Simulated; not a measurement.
# Cs4O8Li2V2, PBE: a self-consistent calculation at fixed positions

Program: an electronic-structure code (development build), plane waves with its own PAW datasets. The cell is a slab in vacuum. It was generated, and needn't be a real material.

## Input

Lengths are in Å, energies in eV and positions fractional. Keys for the starting density, mixing and convergence are left out.

```yaml
crystal:
  lattice:
    - [8.195672, 0.0, 0.0]
    - [0.042053, 6.195551, 0.0]
    - [0.0, 0.0, 22.83852672]
  atoms:
    - { symbol: Cs, position: [0.061142, 0.589104, 0.46784084] }
    - { symbol: Cs, position: [0.550016, 0.076389, 0.62782188] }
    - { symbol: O, position: [0.398612, 0.575749, 0.47463444] }
    - { symbol: O, position: [0.925401, 0.065084, 0.60666428] }
    - { symbol: O, position: [0.721435, 0.32664, 0.497184] }
    - { symbol: O, position: [0.218275, 0.312992, 0.58699419] }
    - { symbol: O, position: [0.710563, 0.817818, 0.49218942] }
    - { symbol: O, position: [0.232617, 0.824731, 0.59364774] }
    - { symbol: Li, position: [0.820611, 0.065253, 0.51184315] }
    - { symbol: Li, position: [0.331871, 0.572303, 0.57509737] }
    - { symbol: Cs, position: [0.386816, 0.101767, 0.44511] }
    - { symbol: Cs, position: [0.894329, 0.098867, 0.37217812] }
    - { symbol: O, position: [0.560964, 0.604811, 0.60116579] }
    - { symbol: O, position: [0.072406, 0.119239, 0.49758386] }
    - { symbol: V, position: [0.629467, 0.589198, 0.51611001] }
    - { symbol: V, position: [0.12475, 0.079337, 0.56682804] }
kpoints:
  mp_grid: { grid: [3, 3, 1], shift: [0.5, 0.5, 0.0] }
magnetization:
  spin_polarized: false
scf:
  occupations: { method: cold, width: 0.0224 }
  lower_state_search: "off"
hamiltonian:
  pseudopotentials: { kind: paw }
  xc: pbe
efield:
  axis: 3
  dipole_correction: true
basis:
  ecutwfc: 420
```

## Result

- Free energy: -33465.2352 eV per cell, -2091.5772 eV per atom (its zero depends on the PAW datasets)
- Energy extrapolated to zero smearing: -33465.2343 eV per cell
- Valence electrons: 116
- k-points at the start of the run: 5
- Spin: not polarised

Electrons near each atom are the smooth valence density's integral over a sphere (radii in Å: Cs 1.40, O 0.95, Li 1.40, V 1.40). The spheres may overlap, only waves up to 11 Å⁻¹ are summed, and the values aren't ionic charges.

| Atom | Electrons |
|---|---|
| Cs 1 | 6.70 |
| Cs 2 | 6.69 |
| O 3 | 5.48 |
| O 4 | 5.48 |
| O 5 | 5.60 |
| O 6 | 5.66 |
| O 7 | 5.73 |
| O 8 | 5.54 |
| Li 9 | 3.66 |
| Li 10 | 3.77 |
| Cs 11 | 6.69 |
| Cs 12 | 6.66 |
| O 13 | 5.46 |
| O 14 | 5.76 |
| V 15 | 13.24 |
| V 16 | 14.17 |

Long-wave Fourier components of the smooth valence density, as its integral over the cell times exp(-iG·r), in electrons:

| h k l | d, Å | Re | Im |
|---|---|---|---|
| 0 0 1 | 22.838 | -103 | 15.9 |
| 0 0 2 | 11.419 | 70.0 | -25.9 |
| 1 0 0 | 8.195 | -0.26 | -1.96 |
| 1 0 1 | 7.714 | 6.47 | -2.74 |
| 1 0 -1 | 7.714 | -5.26 | 6.45 |
| 0 0 3 | 7.613 | -33.7 | 25.8 |
| 1 0 2 | 6.658 | -10.8 | 3.85 |
| 1 0 -2 | 6.658 | 7.78 | -4.86 |
| 0 1 0 | 6.196 | 11.0 | -6.61 |
| 0 1 1 | 5.979 | -6.71 | 7.83 |
| 0 1 -1 | 5.979 | -6.23 | 0.81 |
| 0 0 4 | 5.710 | 7.86 | -16.2 |
| 1 0 3 | 5.578 | 12.0 | -2.69 |
| 1 0 -3 | 5.578 | -6.29 | -5.10 |

This state isn't known to be the ground state.
